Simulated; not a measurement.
# F8La4AuBa, BLYP: a self-consistent calculation at fixed positions

Program: an electronic-structure code (development build), plane waves with its own PAW datasets. The cell is a known structure type with other elements put in, then strained and with its atoms displaced. It was generated, and needn't be a real material.

## Input

Lengths are in Å, energies in eV and positions fractional. Keys for the starting density, mixing and convergence are left out.

```yaml
crystal:
  lattice:
    - [-6.124988, 0.069495, 0.007885]
    - [0.069422, -6.143835, 0.154531]
    - [-0.043231, 2.904753, 6.730972]
  atoms:
    - { symbol: F, position: [0.74116, 0.757008, 0.000583] }
    - { symbol: F, position: [0.258608, 0.257085, 0.012446] }
    - { symbol: F, position: [0.735348, 0.240114, 0.992583] }
    - { symbol: F, position: [0.262204, 0.744993, 0.993535] }
    - { symbol: La, position: [0.996764, 0.160929, 0.303154] }
    - { symbol: La, position: [0.005208, 0.860625, 0.714084] }
    - { symbol: La, position: [0.512369, 0.345533, 0.694708] }
    - { symbol: La, position: [0.495523, 0.640817, 0.299786] }
    - { symbol: Au, position: [0.491976, 0.000285, 0.995537] }
    - { symbol: F, position: [0.750791, 0.008473, 0.515458] }
    - { symbol: F, position: [0.257735, 0.509824, 0.495654] }
    - { symbol: F, position: [0.238211, 0.999714, 0.507287] }
    - { symbol: F, position: [0.755477, 0.501527, 0.502573] }
    - { symbol: Ba, position: [0.995023, 0.500783, 0.997642] }
kpoints:
  mp_grid: { grid: [3, 3, 3], shift: [0.5, 0.5, 0.5] }
magnetization:
  spin_polarized: false
scf:
  occupations: { method: fermi_dirac }
  lower_state_search: "off"
hamiltonian:
  pseudopotentials: { kind: paw }
  xc: blyp
basis:
  ecutwfc: 420
```

## Result

- Free energy: -50716.0998 eV per cell, -3622.5786 eV per atom (its zero depends on the PAW datasets)
- Energy extrapolated to zero smearing: -50715.9003 eV per cell
- Valence electrons: 129
- k-points at the start of the run: 14
- Spin: not polarised

Electrons near each atom are the smooth valence density's integral over a sphere (radii in Å: F 0.96, La 1.40, Au 1.40, Ba 1.40). The spheres may overlap, only waves up to 11 Å⁻¹ are summed, and the values aren't ionic charges.

| Atom | Electrons |
|---|---|
| F 1 | 6.77 |
| F 2 | 6.77 |
| F 3 | 6.79 |
| F 4 | 6.79 |
| La 5 | 8.20 |
| La 6 | 8.21 |
| La 7 | 8.20 |
| La 8 | 8.20 |
| Au 9 | 18.10 |
| F 10 | 6.72 |
| F 11 | 6.73 |
| F 12 | 6.72 |
| F 13 | 6.73 |
| Ba 14 | 7.82 |

Long-wave Fourier components of the smooth valence density, as its integral over the cell times exp(-iG·r), in electrons:

| h k l | d, Å | Re | Im |
|---|---|---|---|
| 0 0 1 | 6.802 | 14.7 | 1.68 |
| 1 0 0 | 6.124 | -10.7 | -0.29 |
| 0 1 0 | 5.701 | 9.36 | -0.90 |
| 0 1 -1 | 5.493 | 10.8 | -1.81 |
| 1 0 1 | 4.559 | -12.1 | -0.70 |
| 1 0 -1 | 4.543 | -9.28 | -0.67 |
| 1 -1 0 | 4.215 | -6.68 | 0.01 |
| 1 -1 1 | 4.134 | -5.06 | -1.77 |
| 1 1 0 | 4.132 | -3.95 | -0.10 |
| 1 1 -1 | 4.045 | -8.05 | -0.33 |
| 0 1 1 | 3.737 | 8.90 | 3.11 |
| 0 1 -2 | 3.563 | 10.1 | 1.02 |
| 0 0 2 | 3.401 | 47.0 | 0.06 |
| 1 -1 -1 | 3.206 | -33.1 | 1.31 |

This state isn't known to be the ground state.
